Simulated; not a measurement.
# Co2Ni8Ca2, a composed functional: a self-consistent calculation at fixed positions

Program: an electronic-structure code (development build), plane waves with its own PAW datasets. The cell is a known structure type with other elements put in, at an estimated volume. It was generated, and needn't be a real material.

## Input

Lengths are in Å, energies in eV and positions fractional. Keys for the starting density, mixing and convergence are left out.

```yaml
crystal:
  lattice:
    - [3.636416, 0.0, 0.0]
    - [1.818208, -6.836975, 0.0]
    - [0.0, 0.0, -6.026817]
  atoms:
    - { symbol: Co, position: [0.776, 0.448, 0.75] }
    - { symbol: Co, position: [0.224, 0.552, 0.25] }
    - { symbol: Ni, position: [0.927, 0.146, 0.75] }
    - { symbol: Ni, position: [0.073, 0.854, 0.25] }
    - { symbol: Ni, position: [0.5, 0.0, 0.0] }
    - { symbol: Ni, position: [0.5, 0.0, 0.5] }
    - { symbol: Ca, position: [0.118, 0.764, 0.75] }
    - { symbol: Ca, position: [0.882, 0.236, 0.25] }
    - { symbol: Ni, position: [0.3154, 0.3692, 0.953] }
    - { symbol: Ni, position: [0.6846, 0.6308, 0.453] }
    - { symbol: Ni, position: [0.6846, 0.6308, 0.047] }
    - { symbol: Ni, position: [0.3154, 0.3692, 0.547] }
kpoints:
  mp_grid: { grid: [5, 3, 3], shift: [0.5, 0.0, 0.0] }
magnetization:
  spin_polarized: false
scf:
  occupations: { method: fermi_dirac, width: 0.0159 }
  lower_state_search: "off"
hamiltonian:
  pseudopotentials: { kind: paw }
  xc:
    exchange: { pbe: { weight: 1.0, kappa: 0.603, mu: 0.2365 } }
    correlation: lda
basis:
  ecutwfc: 420
```

## Result

- Free energy: -60978.4486 eV per cell, -5081.5374 eV per atom (its zero depends on the PAW datasets)
- Energy extrapolated to zero smearing: -60978.4402 eV per cell
- Valence electrons: 198
- k-points at the start of the run: 16
- Spin: not polarised

Electrons near each atom are the smooth valence density's integral over a sphere (radii in Å: Co 1.39, Ni 1.38, Ca 1.40). The spheres may overlap, only waves up to 11 Å⁻¹ are summed, and the values aren't ionic charges.

| Atom | Electrons |
|---|---|
| Co 1 | 17.66 |
| Co 2 | 17.66 |
| Ni 3 | 17.99 |
| Ni 4 | 17.99 |
| Ni 5 | 17.67 |
| Ni 6 | 17.67 |
| Ca 7 | 8.85 |
| Ca 8 | 8.85 |
| Ni 9 | 18.16 |
| Ni 10 | 18.16 |
| Ni 11 | 18.16 |
| Ni 12 | 18.16 |

Long-wave Fourier components of the smooth valence density, as its integral over the cell times exp(-iG·r), in electrons:

| h k l | d, Å | Re | Im |
|---|---|---|---|
| 0 1 0 | 6.837 | -20.3 | 0.00 |
| 0 1 1 | 4.521 | 33.1 | 0.00 |
| 0 1 -1 | 4.521 | -33.1 | 0.00 |
| 1 0 0 | 3.514 | -12.5 | 0.00 |
| 1 1 0 | 3.514 | -12.5 | 0.00 |
| 0 2 0 | 3.418 | 26.2 | 0.00 |
| 1 0 1 | 3.036 | -14.9 | 0.00 |
| 1 0 -1 | 3.036 | 14.9 | 0.00 |
| 1 1 1 | 3.036 | 14.9 | 0.00 |
| 1 1 -1 | 3.036 | -14.9 | 0.00 |
| 0 0 2 | 3.013 | 8.81 | 0.00 |
| 0 2 1 | 2.974 | -6.73 | 0.00 |
| 0 2 -1 | 2.974 | 6.73 | 0.00 |
| 1 2 0 | 2.843 | 10.5 | 0.00 |

This state isn't known to be the ground state.
